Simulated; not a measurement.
# Gd2Tl6, a composed functional: a self-consistent calculation at fixed positions

Program: an electronic-structure code (development build), plane waves with its own PAW datasets. The cell is a crystal's, with a point defect. It was generated, and needn't be a real material.

## Input

Lengths are in Å, energies in eV and positions fractional. Keys for the starting density, mixing and convergence are left out.

```yaml
crystal:
  lattice:
    - [9.254041, 0.078246, 0.173813]
    - [0.039123, 4.576991, 0.012226]
    - [0.086907, 0.012226, 4.747784]
  atoms:
    - { symbol: Gd, position: [0.994484, 0.971509, 0.054808] }
    - { symbol: Tl, position: [0.498919, 0.011388, 0.041954] }
    - { symbol: Tl, position: [0.989976, 0.490341, 0.501011] }
    - { symbol: Gd, position: [0.500196, 0.489371, 0.530281] }
    - { symbol: Tl, position: [0.236062, 0.001478, 0.51014] }
    - { symbol: Tl, position: [0.730314, 0.00211, 0.504806] }
    - { symbol: Tl, position: [0.272262, 0.49541, 0.989407] }
    - { symbol: Tl, position: [0.742118, 0.532348, 0.969503] }
kpoints:
  mp_grid: { grid: [2, 4, 4], shift: [0.5, 0.0, 0.5] }
magnetization:
  spin_polarized: false
scf:
  occupations: { method: fermi_dirac }
  lower_state_search: "off"
hamiltonian:
  pseudopotentials: { kind: paw }
  xc: { exchange: b88, correlation: lda }
basis:
  ecutwfc: 420
```

## Result

- Free energy: -88353.8323 eV per cell, -11044.2290 eV per atom (its zero depends on the PAW datasets)
- Energy extrapolated to zero smearing: -88353.5496 eV per cell
- Valence electrons: 114
- k-points at the start of the run: 16
- Spin: not polarised

Electrons near each atom are the smooth valence density's integral over a sphere (radii in Å: Gd 1.40, Tl 1.40). The spheres may overlap, only waves up to 11 Å⁻¹ are summed, and the values aren't ionic charges.

| Atom | Electrons |
|---|---|
| Gd 1 | 15.93 |
| Tl 2 | 11.47 |
| Tl 3 | 11.44 |
| Gd 4 | 15.99 |
| Tl 5 | 11.43 |
| Tl 6 | 11.47 |
| Tl 7 | 11.45 |
| Tl 8 | 11.46 |

Long-wave Fourier components of the smooth valence density, as its integral over the cell times exp(-iG·r), in electrons:

| h k l | d, Å | Re | Im |
|---|---|---|---|
| 1 0 0 | 9.248 | -2.75 | 1.33 |
| 0 0 1 | 4.745 | -1.13 | -1.15 |
| 2 0 0 | 4.624 | 9.15 | -0.07 |
| 0 1 0 | 4.577 | -0.03 | 1.72 |
| 1 0 1 | 4.287 | 5.26 | -5.06 |
| 1 0 -1 | 4.160 | 6.61 | 4.44 |
| 1 1 0 | 4.130 | 7.07 | 3.16 |
| 1 -1 0 | 4.074 | 11.2 | -3.42 |
| 2 0 1 | 3.375 | -0.12 | -1.81 |
| 0 1 1 | 3.302 | 6.79 | -5.14 |
| 0 1 -1 | 3.286 | 5.89 | 13.3 |
| 2 1 0 | 3.280 | -0.20 | -5.48 |
| 2 0 -1 | 3.252 | -1.01 | 10.6 |
| 2 -1 0 | 3.226 | -0.32 | -3.65 |

This state isn't known to be the ground state.
